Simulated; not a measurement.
# Co5Dy, PBE: a self-consistent calculation at fixed positions

Program: an electronic-structure code (development build), plane waves with its own PAW datasets. The cell is a slab in vacuum. It was generated, and needn't be a real material.

## Input

Lengths are in Å, energies in eV and positions fractional. Keys for the starting density, mixing and convergence are left out.

```yaml
crystal:
  lattice:
    - [3.973145, 0.0, 0.0]
    - [-0.004888, 4.836413, 0.0]
    - [0.0, 0.0, 16.97549]
  atoms:
    - { symbol: Co, position: [0.510201, 0.324996, 0.163646] }
    - { symbol: Co, position: [0.516886, 0.820795, 0.160469] }
    - { symbol: Co, position: [0.497939, 0.581508, 0.040872] }
    - { symbol: Co, position: [0.01046, 0.571194, 0.122428] }
    - { symbol: Co, position: [0.013799, 0.087802, 0.205769] }
    - { symbol: Dy, position: [0.007459, 0.092981, 0.041743] }
kpoints:
  mp_grid: { grid: [5, 4, 1], shift: [0.5, 0.0, 0.0] }
magnetization:
  spin_polarized: false
scf:
  occupations: { method: fermi_dirac }
  lower_state_search: "off"
hamiltonian:
  pseudopotentials: { kind: paw }
  xc: pbe
basis:
  ecutwfc: 420
```

## Result

- Free energy: -36227.2157 eV per cell, -6037.8693 eV per atom (its zero depends on the PAW datasets)
- Energy extrapolated to zero smearing: -36226.5586 eV per cell
- Valence electrons: 105
- k-points at the start of the run: 11
- Spin: not polarised

Electrons near each atom are the smooth valence density's integral over a sphere (radii in Å: Co 1.39, Dy 1.40). The spheres may overlap, only waves up to 11 Å⁻¹ are summed, and the values aren't ionic charges.

| Atom | Electrons |
|---|---|
| Co 1 | 16.78 |
| Co 2 | 16.75 |
| Co 3 | 16.54 |
| Co 4 | 16.86 |
| Co 5 | 16.42 |
| Dy 6 | 17.94 |

Long-wave Fourier components of the smooth valence density, as its integral over the cell times exp(-iG·r), in electrons:

| h k l | d, Å | Re | Im |
|---|---|---|---|
| 0 0 1 | 16.976 | 69.5 | -65.9 |
| 0 0 2 | 8.488 | 2.32 | -71.4 |
| 0 0 3 | 5.659 | -29.5 | -26.9 |
| 0 1 0 | 4.836 | -0.78 | -2.73 |
| 0 1 1 | 4.651 | -9.33 | -1.29 |
| 0 1 -1 | 4.651 | -2.44 | 3.95 |
| 0 0 4 | 4.244 | -10.3 | 9.16 |
| 0 1 2 | 4.202 | -8.55 | 12.2 |
| 0 1 -2 | 4.202 | -12.1 | -0.52 |
| 1 0 0 | 3.973 | 0.73 | -0.63 |
| 1 0 1 | 3.869 | -0.10 | -0.21 |
| 1 0 -1 | 3.869 | -0.09 | -0.96 |
| 0 1 3 | 3.676 | 8.72 | 17.0 |
| 0 1 -3 | 3.676 | -9.26 | -15.9 |

This state isn't known to be the ground state.
